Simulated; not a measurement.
# Zr, a composed functional: a self-consistent calculation at fixed positions

Program: an electronic-structure code (development build), plane waves with its own PAW datasets. The cell is a known structure type with other elements put in, at an estimated volume. It was generated, and needn't be a real material.

## Input

Lengths are in Å, energies in eV and positions fractional. Keys for the starting density, mixing and convergence are left out.

```yaml
crystal:
  lattice:
    - [-1.575376, 1.575376, 1.575376]
    - [1.575376, -1.575376, 1.575376]
    - [1.575376, 1.575376, -1.575376]
  atoms:
    - { symbol: Zr, position: [0.0, 0.0, 0.0] }
kpoints:
  mp_grid: { grid: [5, 5, 5], shift: [0, 0, 0] }
magnetization:
  spin_polarized: false
scf:
  occupations: { method: fermi_dirac }
hamiltonian:
  pseudopotentials: { kind: paw }
  xc:
    exchange: pbe
    correlation: pbe
    exx: { coeff: 0.431, omega: 0.186 }
basis:
  ecutwfc: 420
```

## Result

The hybrid ran on the mesh above. Its free energy and density were then corrected to a 8×8×8 mesh, by adding the change that a PBE run showed between the two meshes.

- Free energy: -4186.3404 eV per cell, -4186.3404 eV per atom (its zero depends on the PAW datasets)
- Valence electrons: 12
- k-points at the start of the run: 10
- Spin: not polarised

Electrons near each atom are the smooth valence density's integral over a sphere (radii in Å: Zr 1.40). The spheres may overlap, only waves up to 11 Å⁻¹ are summed, and the values aren't ionic charges.

| Atom | Electrons |
|---|---|
| Zr 1 | 10.85 |

Long-wave Fourier components of the smooth valence density, as its integral over the cell times exp(-iG·r), in electrons:

| h k l | d, Å | Re | Im |
|---|---|---|---|
| 0 0 1 | 2.228 | 3.84 | 0.00 |
| 0 1 0 | 2.228 | 3.84 | 0.00 |
| 0 1 -1 | 2.228 | 3.84 | 0.00 |
| 1 0 0 | 2.228 | 3.84 | 0.00 |
| 1 0 -1 | 2.228 | 3.84 | 0.00 |
| 1 -1 0 | 2.228 | 3.84 | 0.00 |
| 1 1 -1 | 1.575 | 1.71 | 0.00 |
| 1 -1 1 | 1.575 | 1.71 | 0.00 |
| 1 -1 -1 | 1.575 | 1.71 | 0.00 |
| 0 1 1 | 1.286 | 0.62 | 0.00 |
| 0 1 -2 | 1.286 | 0.62 | 0.00 |
| 0 2 -1 | 1.286 | 0.62 | 0.00 |
| 1 0 1 | 1.286 | 0.62 | 0.00 |
| 1 0 -2 | 1.286 | 0.62 | 0.00 |

This state isn't known to be the ground state.
